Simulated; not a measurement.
# PdPtF6, a composed functional: a self-consistent calculation at fixed positions

Program: an electronic-structure code (development build), plane waves with its own PAW datasets. The cell matches entry 1538920 of the Crystallography Open Database, at 1.011 times its volume per atom.

## Input

Lengths are in Å, energies in eV and positions fractional. Keys for the starting density, mixing and convergence are left out.

```yaml
crystal:
  lattice:
    - [5.057117, 0.0, 0.0]
    - [-2.528558, 4.379596, 0.0]
    - [0.0, -2.919727, 4.790107]
  atoms:
    - { symbol: Pd, position: [0.0, 0.0, 0.0] }
    - { symbol: Pt, position: [0.5, 0.0, 0.5] }
    - { symbol: F, position: [0.2743, 0.1651, 0.7361] }
    - { symbol: F, position: [0.571, 0.8453, 0.7361] }
    - { symbol: F, position: [0.8908, 0.4618, 0.7361] }
    - { symbol: F, position: [0.7257, 0.8349, 0.2639] }
    - { symbol: F, position: [0.429, 0.1547, 0.2639] }
    - { symbol: F, position: [0.1092, 0.5382, 0.2639] }
kpoints:
  mp_grid: { grid: [3, 3, 2], shift: [0, 0, 0] }
magnetization:
  spin_polarized: false
scf:
  occupations: { method: fermi_dirac }
hamiltonian:
  pseudopotentials: { kind: paw }
  xc:
    exchange: pbe
    correlation: pbe
    exx: [{ coeff: 0.156, omega: 0.982 }, { coeff: 0.125 }]
basis:
  ecutwfc: 420
```

## Result

The hybrid ran on the mesh above. Its free energy and density were then corrected to a 4×5×4 mesh, by adding the change that a PBE run showed between the two meshes.

- Free energy: -24339.0158 eV per cell, -3042.3770 eV per atom (its zero depends on the PAW datasets)
- Valence electrons: 78
- k-points at the start of the run: 10
- Spin: not polarised

Electrons near each atom are the smooth valence density's integral over a sphere (radii in Å: Pd 1.40, Pt 1.40, F 0.96). The spheres may overlap, only waves up to 11 Å⁻¹ are summed, and the values aren't ionic charges.

| Atom | Electrons |
|---|---|
| Pd 1 | 16.85 |
| Pt 2 | 17.68 |
| F 3 | 6.72 |
| F 4 | 6.72 |
| F 5 | 6.72 |
| F 6 | 6.72 |
| F 7 | 6.72 |
| F 8 | 6.72 |

Long-wave Fourier components of the smooth valence density, as its integral over the cell times exp(-iG·r), in electrons:

| h k l | d, Å | Re | Im |
|---|---|---|---|
| 0 0 1 | 4.790 | -2.77 | 0.00 |
| 0 1 -1 | 4.189 | -2.78 | 0.00 |
| 1 0 0 | 4.189 | -2.78 | 0.00 |
| 1 -1 0 | 4.189 | -2.79 | 0.00 |
| 0 1 0 | 3.740 | 26.7 | 0.00 |
| 1 0 -1 | 3.740 | 26.8 | 0.00 |
| 1 -1 1 | 3.740 | 26.8 | 0.00 |
| 1 0 1 | 2.778 | 20.1 | 0.00 |
| 1 -1 -1 | 2.778 | 20.1 | 0.00 |
| 0 1 -2 | 2.778 | 20.1 | 0.00 |
| 1 1 -1 | 2.529 | 4.64 | 0.00 |
| 1 -2 1 | 2.529 | 4.63 | 0.00 |
| 2 -1 0 | 2.529 | 4.64 | 0.00 |
| 0 1 1 | 2.403 | 3.55 | 0.00 |

This state isn't known to be the ground state.
